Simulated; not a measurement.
# S4CoSnCu2, PBE: a self-consistent calculation at fixed positions

Program: an electronic-structure code (development build), plane waves with its own PAW datasets. The cell is a crystal's, with a point defect. It was generated, and needn't be a real material.

## Input

Lengths are in Å, energies in eV and positions fractional. Keys for the starting density, mixing and convergence are left out.

```yaml
crystal:
  lattice:
    - [0.016241, 5.464954, -0.021533]
    - [5.442839, 0.016241, 0.018966]
    - [2.710579, 2.762126, -5.479859]
  atoms:
    - { symbol: S, position: [0.490172, 0.488693, 0.024228] }
    - { symbol: Co, position: [0.038989, 0.006383, 0.995512] }
    - { symbol: S, position: [0.337849, 0.330778, 0.744031] }
    - { symbol: S, position: [0.636518, 0.112842, 0.23721] }
    - { symbol: Sn, position: [0.861576, 0.83928, 0.767279] }
    - { symbol: S, position: [0.107433, 0.651675, 0.249363] }
    - { symbol: Cu, position: [0.742954, 0.250205, 0.489809] }
    - { symbol: Cu, position: [0.233314, 0.723232, 0.477125] }
kpoints:
  mp_grid: { grid: [4, 4, 4], shift: [0.0, 0.0, 0.0] }
magnetization:
  spin_polarized: false
scf:
  occupations: { method: fermi_dirac }
  lower_state_search: "off"
hamiltonian:
  pseudopotentials: { kind: paw }
  xc: pbe
basis:
  ecutwfc: 420
```

## Result

- Free energy: -28007.7940 eV per cell, -3500.9742 eV per atom (its zero depends on the PAW datasets)
- Energy extrapolated to zero smearing: -28007.7019 eV per cell
- Valence electrons: 93
- k-points at the start of the run: 36
- Spin: not polarised

Electrons near each atom are the smooth valence density's integral over a sphere (radii in Å: S 1.32, Co 1.39, Sn 1.40, Cu 1.40). The spheres may overlap, only waves up to 11 Å⁻¹ are summed, and the values aren't ionic charges.

| Atom | Electrons |
|---|---|
| S 1 | 5.33 |
| Co 2 | 17.10 |
| S 3 | 5.49 |
| S 4 | 5.25 |
| Sn 5 | 12.46 |
| S 6 | 5.52 |
| Cu 7 | 18.55 |
| Cu 8 | 18.79 |

Long-wave Fourier components of the smooth valence density, as its integral over the cell times exp(-iG·r), in electrons:

| h k l | d, Å | Re | Im |
|---|---|---|---|
| 0 0 1 | 5.478 | -13.1 | 3.03 |
| 1 0 1 | 4.906 | 4.54 | 2.27 |
| 0 1 0 | 4.888 | 12.4 | 5.05 |
| 1 0 0 | 4.875 | 16.7 | 1.43 |
| 0 1 1 | 4.861 | 11.1 | 4.83 |
| 1 1 1 | 3.868 | -18.9 | -15.5 |
| 1 -1 0 | 3.845 | -8.37 | -4.59 |
| 1 -1 1 | 3.163 | 46.6 | 16.7 |
| 1 1 2 | 3.161 | 45.1 | -9.19 |
| 1 1 0 | 3.159 | 40.5 | 17.5 |
| 1 -1 -1 | 3.132 | 44.2 | -22.4 |
| 1 0 2 | 3.048 | 7.67 | -3.54 |
| 0 1 -1 | 3.043 | 16.2 | -3.38 |
| 1 0 -1 | 3.026 | 14.0 | -6.62 |

This state isn't known to be the ground state.
